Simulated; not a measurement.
# Mo2Rh5, PBE: a self-consistent calculation at fixed positions

Program: an electronic-structure code (development build), plane waves with its own PAW datasets. The cell is a crystal's, with a point defect. It was generated, and needn't be a real material.

## Input

Lengths are in Å, energies in eV and positions fractional. Keys for the starting density, mixing and convergence are left out.

```yaml
crystal:
  lattice:
    - [2.684178, 4.632355, 0.050445]
    - [-2.653512, 4.61465, 0.0172]
    - [0.026506, 0.031138, 4.28207]
  atoms:
    - { symbol: Mo, position: [0.329729, 0.320935, 0.242218] }
    - { symbol: Mo, position: [0.648317, 0.685857, 0.746203] }
    - { symbol: Rh, position: [0.178037, 0.666474, 0.752945] }
    - { symbol: Rh, position: [0.359696, 0.793027, 0.242124] }
    - { symbol: Rh, position: [0.173909, 0.178486, 0.742899] }
    - { symbol: Rh, position: [0.84052, 0.337517, 0.236125] }
    - { symbol: Rh, position: [0.659777, 0.171355, 0.761341] }
kpoints:
  mp_grid: { grid: [4, 4, 4], shift: [0.0, 0.0, 0.0] }
magnetization:
  spin_polarized: false
scf:
  occupations: { method: tetrahedron }
  lower_state_search: "off"
hamiltonian:
  pseudopotentials: { kind: paw }
  xc: pbe
basis:
  ecutwfc: 420
```

## Result

- Free energy: -41925.3916 eV per cell, -5989.3417 eV per atom (its zero depends on the PAW datasets)
- Valence electrons: 113
- k-points at the start of the run: 36
- Spin: not polarised

Electrons near each atom are the smooth valence density's integral over a sphere (radii in Å: Mo 1.40, Rh 1.40). The spheres may overlap, only waves up to 11 Å⁻¹ are summed, and the values aren't ionic charges.

| Atom | Electrons |
|---|---|
| Mo 1 | 12.86 |
| Mo 2 | 12.85 |
| Rh 3 | 16.59 |
| Rh 4 | 16.67 |
| Rh 5 | 16.74 |
| Rh 6 | 16.57 |
| Rh 7 | 16.57 |

Long-wave Fourier components of the smooth valence density, as its integral over the cell times exp(-iG·r), in electrons:

| h k l | d, Å | Re | Im |
|---|---|---|---|
| 1 0 0 | 4.636 | -7.81 | -12.8 |
| 1 1 0 | 4.623 | 8.56 | -11.8 |
| 0 1 0 | 4.609 | -6.64 | -10.9 |
| 0 0 1 | 4.282 | 2.70 | 13.3 |
| 1 0 1 | 3.174 | -2.65 | 4.92 |
| 1 1 1 | 3.164 | -14.2 | -5.16 |
| 0 1 -1 | 3.142 | 2.77 | -8.50 |
| 0 1 1 | 3.132 | -3.54 | 6.68 |
| 1 1 -1 | 3.119 | 16.9 | 5.94 |
| 1 0 -1 | 3.117 | 1.62 | -3.21 |
| 2 1 0 | 2.676 | 3.75 | 0.97 |
| 1 -1 0 | 2.669 | -14.6 | 5.61 |
| 1 2 0 | 2.662 | 3.32 | 6.96 |
| 2 0 0 | 2.318 | -22.7 | -5.59 |

This state isn't known to be the ground state.
